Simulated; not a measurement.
# Nd4N2O6Al2, PBE: a self-consistent calculation at fixed positions

Program: an electronic-structure code (development build), plane waves with its own PAW datasets. The cell is strained, with displaced atoms. It was generated, and needn't be a real material.

## Input

Lengths are in Å, energies in eV and positions fractional. Keys for the starting density, mixing and convergence are left out.

```yaml
crystal:
  lattice:
    - [-2.071519, 1.766852, 6.627378]
    - [3.707021, -0.099189, -0.099585]
    - [-0.198378, 7.627116, -0.224133]
  atoms:
    - { symbol: Nd, position: [0.315481, 0.674615, 0.171169] }
    - { symbol: Nd, position: [0.305348, 0.671677, 0.673892] }
    - { symbol: "N", position: [0.328791, 0.17051, 0.914821] }
    - { symbol: "N", position: [0.34348, 0.174176, 0.427347] }
    - { symbol: O, position: [0.02017, 0.993319, 0.247735] }
    - { symbol: O, position: [0.027579, 0.002485, 0.746476] }
    - { symbol: O, position: [0.029796, 0.512265, 0.995908] }
    - { symbol: O, position: [0.020663, 0.504935, 0.496594] }
    - { symbol: Al, position: [0.000126, 0.990291, 0.007687] }
    - { symbol: Al, position: [0.997995, 0.005079, 0.509531] }
    - { symbol: O, position: [0.670115, 0.835253, 0.597299] }
    - { symbol: O, position: [0.654524, 0.829339, 0.081036] }
    - { symbol: Nd, position: [0.737258, 0.354438, 0.315074] }
    - { symbol: Nd, position: [0.72633, 0.370281, 0.821758] }
kpoints:
  mp_grid: { grid: [3, 5, 3], shift: [0.5, 0.5, 0.0] }
magnetization:
  spin_polarized: false
scf:
  occupations: { method: fermi_dirac }
  lower_state_search: "off"
hamiltonian:
  pseudopotentials: { kind: paw }
  xc: pbe
basis:
  ecutwfc: 420
```

## Result

- Free energy: -34585.0185 eV per cell, -2470.3585 eV per atom (its zero depends on the PAW datasets)
- Energy extrapolated to zero smearing: -34583.8764 eV per cell
- Valence electrons: 108
- k-points at the start of the run: 23
- Spin: not polarised

Electrons near each atom are the smooth valence density's integral over a sphere (radii in Å: Nd 1.40, N 1.02, O 0.95, Al 1.40). The spheres may overlap, only waves up to 11 Å⁻¹ are summed, and the values aren't ionic charges.

| Atom | Electrons |
|---|---|
| Nd 1 | 11.50 |
| Nd 2 | 11.48 |
| N 3 | 4.70 |
| N 4 | 4.67 |
| O 5 | 5.76 |
| O 6 | 5.76 |
| O 7 | 5.78 |
| O 8 | 5.79 |
| Al 9 | 3.47 |
| Al 10 | 3.48 |
| O 11 | 5.61 |
| O 12 | 5.63 |
| Nd 13 | 11.49 |
| Nd 14 | 11.49 |

Long-wave Fourier components of the smooth valence density, as its integral over the cell times exp(-iG·r), in electrons:

| h k l | d, Å | Re | Im |
|---|---|---|---|
| 0 0 1 | 7.432 | 0.71 | 0.79 |
| 1 0 0 | 6.618 | 4.57 | -0.56 |
| 1 0 1 | 5.598 | -0.30 | -0.13 |
| 1 0 -1 | 4.473 | -1.43 | 0.04 |
| 0 0 2 | 3.716 | -9.42 | -3.42 |
| 1 -1 0 | 3.614 | -10.9 | 1.70 |
| 1 0 2 | 3.599 | -9.43 | 2.38 |
| 0 1 0 | 3.513 | -7.32 | 4.16 |
| 1 -1 1 | 3.384 | 0.89 | 1.45 |
| 2 0 0 | 3.309 | -13.1 | -0.75 |
| 2 0 1 | 3.308 | 1.89 | -3.04 |
| 0 1 1 | 3.204 | -0.77 | 0.74 |
| 0 1 -1 | 3.149 | -0.07 | 0.90 |
| 1 -1 -1 | 3.131 | -0.37 | -1.01 |

This state isn't known to be the ground state.
